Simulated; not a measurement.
# Al6Ni4La2, PBE: a self-consistent calculation at fixed positions

Program: an electronic-structure code (development build), plane waves with its own PAW datasets. The cell is disordered. It was generated, and needn't be a real material.

## Input

Lengths are in Å, energies in eV and positions fractional. Keys for the starting density, mixing and convergence are left out.

```yaml
crystal:
  lattice:
    - [6.777531, -0.258897, 0.733625]
    - [0.66298, 5.813843, 0.476273]
    - [-0.27334, 0.342182, 5.324149]
  atoms:
    - { symbol: Al, position: [0.753251, 0.078143, 0.605257] }
    - { symbol: Al, position: [0.117509, 0.572851, 0.814963] }
    - { symbol: Al, position: [0.285584, 0.41347, 0.187777] }
    - { symbol: Al, position: [0.677024, 0.826963, 0.126009] }
    - { symbol: Ni, position: [0.132521, 0.049104, 0.257023] }
    - { symbol: Ni, position: [0.464831, 0.063094, 0.377937] }
    - { symbol: Ni, position: [0.002497, 0.677996, 0.249602] }
    - { symbol: Ni, position: [0.350926, 0.82418, 0.974377] }
    - { symbol: Al, position: [0.018174, 0.959869, 0.871273] }
    - { symbol: Al, position: [0.194991, 0.242809, 0.607442] }
    - { symbol: La, position: [0.512902, 0.556576, 0.57596] }
    - { symbol: La, position: [0.77298, 0.321454, 0.092268] }
kpoints:
  mp_grid: { grid: [3, 3, 4], shift: [0.5, 0.5, 0.0] }
magnetization:
  spin_polarized: false
scf:
  occupations: { method: fermi_dirac, width: 0.0908 }
  lower_state_search: "off"
hamiltonian:
  pseudopotentials: { kind: paw }
  xc: pbe
basis:
  ecutwfc: 420
```

## Result

- Free energy: -39083.0191 eV per cell, -3256.9183 eV per atom (its zero depends on the PAW datasets)
- Energy extrapolated to zero smearing: -39082.9120 eV per cell
- Valence electrons: 112
- k-points at the start of the run: 19
- Spin: not polarised

Electrons near each atom are the smooth valence density's integral over a sphere (radii in Å: Al 1.40, Ni 1.38, La 1.40). The spheres may overlap, only waves up to 11 Å⁻¹ are summed, and the values aren't ionic charges.

| Atom | Electrons |
|---|---|
| Al 1 | 2.21 |
| Al 2 | 2.50 |
| Al 3 | 2.53 |
| Al 4 | 2.35 |
| Ni 5 | 17.82 |
| Ni 6 | 17.85 |
| Ni 7 | 17.69 |
| Ni 8 | 17.64 |
| Al 9 | 2.69 |
| Al 10 | 2.49 |
| La 11 | 8.40 |
| La 12 | 8.42 |

Long-wave Fourier components of the smooth valence density, as its integral over the cell times exp(-iG·r), in electrons:

| h k l | d, Å | Re | Im |
|---|---|---|---|
| 1 0 0 | 6.792 | -2.53 | -22.6 |
| 0 1 0 | 5.797 | 21.4 | 13.0 |
| 0 0 1 | 5.286 | 4.38 | -39.9 |
| 1 1 0 | 4.587 | 1.65 | -14.2 |
| 1 0 1 | 4.261 | 0.14 | -22.2 |
| 1 -1 0 | 4.251 | -19.1 | -24.5 |
| 0 1 1 | 4.197 | -2.27 | -2.61 |
| 1 0 -1 | 4.087 | 16.3 | 12.5 |
| 1 1 1 | 3.723 | 19.3 | -2.01 |
| 0 1 -1 | 3.668 | -1.42 | 29.8 |
| 1 -1 -1 | 3.436 | 13.6 | 2.27 |
| 2 0 0 | 3.396 | 20.1 | 4.02 |
| 1 1 -1 | 3.253 | 12.8 | -25.2 |
| 1 -1 1 | 3.202 | -39.6 | 9.70 |

This state isn't known to be the ground state.
